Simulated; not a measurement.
# S8Al4Li4, PBE: a self-consistent calculation at fixed positions

Program: an electronic-structure code (development build), plane waves with its own PAW datasets. The cell is a known structure type with other elements put in, then strained and with its atoms displaced. It was generated, and needn't be a real material.

## Input

Lengths are in Å, energies in eV and positions fractional. Keys for the starting density, mixing and convergence are left out.

```yaml
crystal:
  lattice:
    - [6.582479, 0.054667, -0.223681]
    - [0.066229, 8.061794, 0.002909]
    - [-0.213872, 0.002296, 6.487259]
  atoms:
    - { symbol: S, position: [0.074392, 0.115287, 0.618966] }
    - { symbol: S, position: [0.944048, 0.873532, 0.151466] }
    - { symbol: S, position: [0.421683, 0.606482, 0.153728] }
    - { symbol: S, position: [0.564866, 0.370103, 0.644015] }
    - { symbol: S, position: [0.433747, 0.157003, 0.12289] }
    - { symbol: S, position: [0.60732, 0.850077, 0.618654] }
    - { symbol: S, position: [0.071631, 0.637456, 0.643057] }
    - { symbol: S, position: [0.904352, 0.373771, 0.135249] }
    - { symbol: Al, position: [0.063146, 0.120424, 0.987933] }
    - { symbol: Al, position: [0.935726, 0.865506, 0.500415] }
    - { symbol: Al, position: [0.422316, 0.648222, 0.477206] }
    - { symbol: Al, position: [0.562661, 0.357274, 0.969476] }
    - { symbol: Li, position: [0.098729, 0.620964, 0.005205] }
    - { symbol: Li, position: [0.899261, 0.37743, 0.488077] }
    - { symbol: Li, position: [0.417648, 0.108983, 0.506152] }
    - { symbol: Li, position: [0.602394, 0.87037, 0.029239] }
kpoints:
  mp_grid: { grid: [3, 3, 3], shift: [0.0, 0.5, 0.0] }
magnetization:
  spin_polarized: false
scf:
  occupations: { method: fermi_dirac }
  lower_state_search: "off"
hamiltonian:
  pseudopotentials: { kind: paw }
  xc: pbe
basis:
  ecutwfc: 420
```

## Result

- Free energy: -10203.5932 eV per cell, -637.7246 eV per atom (its zero depends on the PAW datasets)
- Energy extrapolated to zero smearing: -10203.5932 eV per cell
- Valence electrons: 72
- k-points at the start of the run: 14
- Spin: not polarised

Electrons near each atom are the smooth valence density's integral over a sphere (radii in Å: S 1.32, Al 1.40, Li 1.40). The spheres may overlap, only waves up to 11 Å⁻¹ are summed, and the values aren't ionic charges.

| Atom | Electrons |
|---|---|
| S 1 | 5.38 |
| S 2 | 5.42 |
| S 3 | 5.47 |
| S 4 | 5.44 |
| S 5 | 5.43 |
| S 6 | 5.44 |
| S 7 | 5.38 |
| S 8 | 5.33 |
| Al 9 | 1.88 |
| Al 10 | 2.39 |
| Al 11 | 2.25 |
| Al 12 | 2.50 |
| Li 13 | 2.94 |
| Li 14 | 2.82 |
| Li 15 | 2.76 |
| Li 16 | 2.67 |

Long-wave Fourier components of the smooth valence density, as the integral over the cell of the density times exp(-iG·r), in electrons:

| h k l | d, Å | Re | Im |
|---|---|---|---|
| 0 1 0 | 8.061 | -0.91 | 0.19 |
| 1 0 0 | 6.571 | 0.24 | 1.02 |
| 0 0 1 | 6.476 | -1.00 | -1.23 |
| 1 1 0 | 5.135 | 0.48 | 2.33 |
| 0 1 1 | 5.053 | -1.36 | 0.22 |
| 1 -1 0 | 5.052 | 0.33 | -1.85 |
| 0 1 -1 | 5.045 | -1.51 | -0.51 |
| 1 0 -1 | 4.775 | -0.45 | -0.77 |
| 1 0 1 | 4.466 | -0.51 | -0.28 |
| 1 1 -1 | 4.128 | 0.74 | 4.03 |
| 1 -1 -1 | 4.089 | -2.27 | 0.19 |
| 0 2 0 | 4.030 | -2.60 | 0.39 |
| 1 1 1 | 3.927 | 0.18 | 2.44 |
| 1 -1 1 | 3.886 | 0.30 | 1.21 |

This state isn't known to be the ground state.
